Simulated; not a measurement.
# Ni2SnTi, PBE with spin-orbit coupling: a self-consistent calculation at fixed positions

Program: an electronic-structure code (development build), plane waves with its own PAW datasets. The cell is a known structure type with other elements put in, at an estimated volume. It was generated, and needn't be a real material.

## Input

Lengths are in Å, energies in eV and positions fractional. Keys for the starting density, mixing and convergence are left out.

```yaml
crystal:
  lattice:
    - [0.0, 3.03947048, 3.03947048]
    - [3.03947048, 0.0, 3.03947048]
    - [3.03947048, 3.03947048, 0.0]
  atoms:
    - { symbol: Ni, position: [0.25, 0.25, 0.25], spin: 2, spin_axis: [0.70711, 0.70711, 0.0] }
    - { symbol: Ni, position: [0.75, 0.75, 0.75], spin: 2, spin_axis: [0.70711, 0.70711, 0.0] }
    - { symbol: Sn, position: [0.0, 0.0, 0.0] }
    - { symbol: Ti, position: [0.5, 0.5, 0.5], spin: 1, spin_axis: [0.70711, 0.70711, 0.0] }
kpoints:
  mp_grid: { grid: [5, 5, 5], shift: [0.0, 0.0, 0.0] }
magnetization:
  noncollinear: true
  spin_orbit: true
scf:
  occupations: { method: fermi_dirac }
hamiltonian:
  pseudopotentials: { kind: paw_fr }
  xc: pbe
basis:
  ecutwfc: 420
```

## Result

- Free energy: -20207.9214 eV per cell, -5051.9803 eV per atom (its zero depends on the PAW datasets)
- Energy extrapolated to zero smearing: -20207.8920 eV per cell
- Valence electrons: 62
- k-points at the start of the run: 27
- Spin: spinor wavefunctions, with every site's spin moment under 0.01 μB

Electrons near each atom are the smooth valence density's integral over a sphere (radii in Å: Ni 1.38, Sn 1.40, Ti 1.40). The spheres may overlap, only waves up to 11 Å⁻¹ are summed, and the values aren't ionic charges.

| Atom | Electrons |
|---|---|
| Ni 1 | 17.83 |
| Ni 2 | 17.83 |
| Sn 3 | 12.65 |
| Ti 4 | 11.07 |

Long-wave Fourier components of the smooth valence density, as its integral over the cell times exp(-iG·r), in electrons:

| h k l | d, Å | Re | Im |
|---|---|---|---|
| 0 1 0 | 3.510 | 1.07 | 0.00 |
| 1 0 0 | 3.510 | 1.07 | 0.00 |
| 0 0 1 | 3.510 | 1.07 | 0.00 |
| 1 1 1 | 3.510 | 1.07 | 0.00 |
| 1 1 0 | 3.039 | -11.9 | 0.00 |
| 0 1 1 | 3.039 | -11.9 | 0.00 |
| 1 0 1 | 3.039 | -11.9 | 0.00 |
| 1 -1 0 | 2.149 | 33.1 | 0.00 |
| 0 1 -1 | 2.149 | 33.1 | 0.00 |
| 1 0 -1 | 2.149 | 33.1 | 0.00 |
| 1 2 1 | 2.149 | 33.1 | 0.00 |
| 2 1 1 | 2.149 | 33.1 | 0.00 |
| 1 1 2 | 2.149 | 33.1 | 0.00 |
| 1 -1 1 | 1.833 | 0.35 | 0.00 |

This state isn't known to be the ground state.
